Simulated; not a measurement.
# Ni4CdYb, r2SCAN +U with spin-orbit coupling: a self-consistent calculation at fixed positions

Program: an electronic-structure code (development build), plane waves with its own PAW datasets. The cell is a known structure type with other elements put in, at an estimated volume. It was generated, and needn't be a real material.

## Input

Lengths are in Å, energies in eV and positions fractional. Keys for the starting density, mixing and convergence are left out.

```yaml
crystal:
  lattice:
    - [0.0, 3.440739, 3.440739]
    - [3.440739, 0.0, 3.440739]
    - [3.440739, 3.440739, 0.0]
  atoms:
    - { symbol: Ni, position: [0.37413, 0.37413, 0.37413] }
    - { symbol: Ni, position: [0.87761, 0.37413, 0.37413] }
    - { symbol: Ni, position: [0.37413, 0.37413, 0.87761] }
    - { symbol: Ni, position: [0.37413, 0.87761, 0.37413] }
    - { symbol: Cd, position: [0.0, 0.0, 0.0] }
    - { symbol: Yb, position: [0.75, 0.75, 0.75] }
kpoints:
  mp_grid: { grid: [5, 5, 5], shift: [0.0, 0.0, 0.0] }
magnetization:
  noncollinear: true
  spin_orbit: true
scf:
  occupations: { method: fermi_dirac }
hamiltonian:
  pseudopotentials: { kind: paw_fr }
  xc: r2scan
  hubbard:
    projectors: all-electron-ortho-atomic
    sites: [{ species: Yb, l: f, u: 8.16, j: 0.8 }]
basis:
  ecutwfc: 500
```

## Result

- Free energy: -45417.4619 eV per cell, -7569.5770 eV per atom (its zero depends on the PAW datasets)
- Energy extrapolated to zero smearing: -45417.3392 eV per cell
- Valence electrons: 116
- k-points at the start of the run: 10
- Spin: spinor wavefunctions, with every site's spin moment under 0.01 μB

Electrons near each atom are the smooth valence density's integral over a sphere (radii in Å: Ni 1.38, Cd 1.40, Yb 1.40). The spheres may overlap, only waves up to 11 Å⁻¹ are summed, and the values aren't ionic charges.

| Atom | Electrons |
|---|---|
| Ni 1 | 17.98 |
| Ni 2 | 17.98 |
| Ni 3 | 17.98 |
| Ni 4 | 17.98 |
| Cd 5 | 18.89 |
| Yb 6 | 22.34 |

Eigenvalues of the Hubbard occupation matrices (spin and orbital together):

- Yb 6 4f: 0.98 0.98 0.98 0.98 0.98 0.98 0.98 0.98 1.00 1.00 1.00 1.00 1.00 1.00

Long-wave Fourier components of the smooth valence density, as its integral over the cell times exp(-iG·r), in electrons:

| h k l | d, Å | Re | Im |
|---|---|---|---|
| 0 1 0 | 3.973 | -5.50 | -2.88 |
| 1 0 0 | 3.973 | -5.50 | -2.88 |
| 1 1 1 | 3.973 | -5.50 | 2.88 |
| 0 0 1 | 3.973 | -5.50 | -2.88 |
| 0 1 1 | 3.441 | -3.81 | 0.00 |
| 1 0 1 | 3.441 | -3.81 | 0.00 |
| 1 1 0 | 3.441 | -3.81 | 0.00 |
| 1 1 2 | 2.433 | 25.7 | 0.00 |
| 1 -1 0 | 2.433 | 25.7 | 0.00 |
| 0 1 -1 | 2.433 | 25.7 | 0.00 |
| 1 0 -1 | 2.433 | 25.7 | 0.00 |
| 1 2 1 | 2.433 | 25.7 | 0.00 |
| 2 1 1 | 2.433 | 25.7 | 0.00 |
| 0 1 2 | 2.075 | 25.0 | -27.6 |

A later search on this cell and these settings reached a lower state, so the state above isn't the ground state.
